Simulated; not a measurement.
# AuSm, a composed functional: a self-consistent calculation at fixed positions

Program: an electronic-structure code (development build), plane waves with its own PAW datasets. The cell is a known structure type with other elements put in, then strained and with its atoms displaced. It was generated, and needn't be a real material.

## Input

Lengths are in Å, energies in eV and positions fractional. Keys for the starting density, mixing and convergence are left out.

```yaml
crystal:
  lattice:
    - [3.713538, 0.003703, -0.001398]
    - [0.003703, 3.71177, -0.001621]
    - [-0.001398, -0.001621, 3.718181]
  atoms:
    - { symbol: Au, position: [0.997115, 0.874987, 0.029502] }
    - { symbol: Sm, position: [0.614229, 0.440147, 0.510883] }
kpoints:
  mp_grid: { grid: [5, 5, 5], shift: [0.0, 0.0, 0.0] }
magnetization:
  spin_polarized: false
scf:
  occupations: { method: fermi_dirac }
  lower_state_search: standard
hamiltonian:
  pseudopotentials: { kind: paw }
  xc: { exchange: r2scan, correlation: pbesol }
basis:
  ecutwfc: 500
```

## Result

- Free energy: -21443.0218 eV per cell, -10721.5109 eV per atom (its zero depends on the PAW datasets)
- Energy extrapolated to zero smearing: -21442.9577 eV per cell
- Valence electrons: 35
- k-points at the start of the run: 63
- Spin: not polarised

Electrons near each atom are the smooth valence density's integral over a sphere (radii in Å: Au 1.40, Sm 1.40). The spheres may overlap, only waves up to 11 Å⁻¹ are summed, and the values aren't ionic charges.

| Atom | Electrons |
|---|---|
| Au 1 | 17.95 |
| Sm 2 | 13.75 |

Long-wave Fourier components of the smooth valence density, as its integral over the cell times exp(-iG·r), in electrons:

| h k l | d, Å | Re | Im |
|---|---|---|---|
| 0 0 1 | 3.718 | 3.25 | -1.85 |
| 1 0 0 | 3.713 | 6.00 | 7.13 |
| 0 1 0 | 3.712 | 0.11 | 5.99 |
| 1 0 -1 | 2.628 | 16.1 | -2.47 |
| 0 1 -1 | 2.628 | 12.6 | 11.8 |
| 1 1 0 | 2.628 | 14.2 | 4.89 |
| 1 0 1 | 2.627 | 15.5 | -7.05 |
| 0 1 1 | 2.626 | 15.7 | 8.10 |
| 1 -1 0 | 2.623 | 10.9 | -13.8 |
| 1 1 -1 | 2.147 | -1.39 | 8.12 |
| 1 1 1 | 2.145 | 0.97 | 6.87 |
| 1 -1 1 | 2.143 | 2.20 | -0.99 |
| 1 -1 -1 | 2.143 | 3.49 | 0.72 |
| 0 0 2 | 1.859 | 10.2 | -2.85 |

This state isn't known to be the ground state.
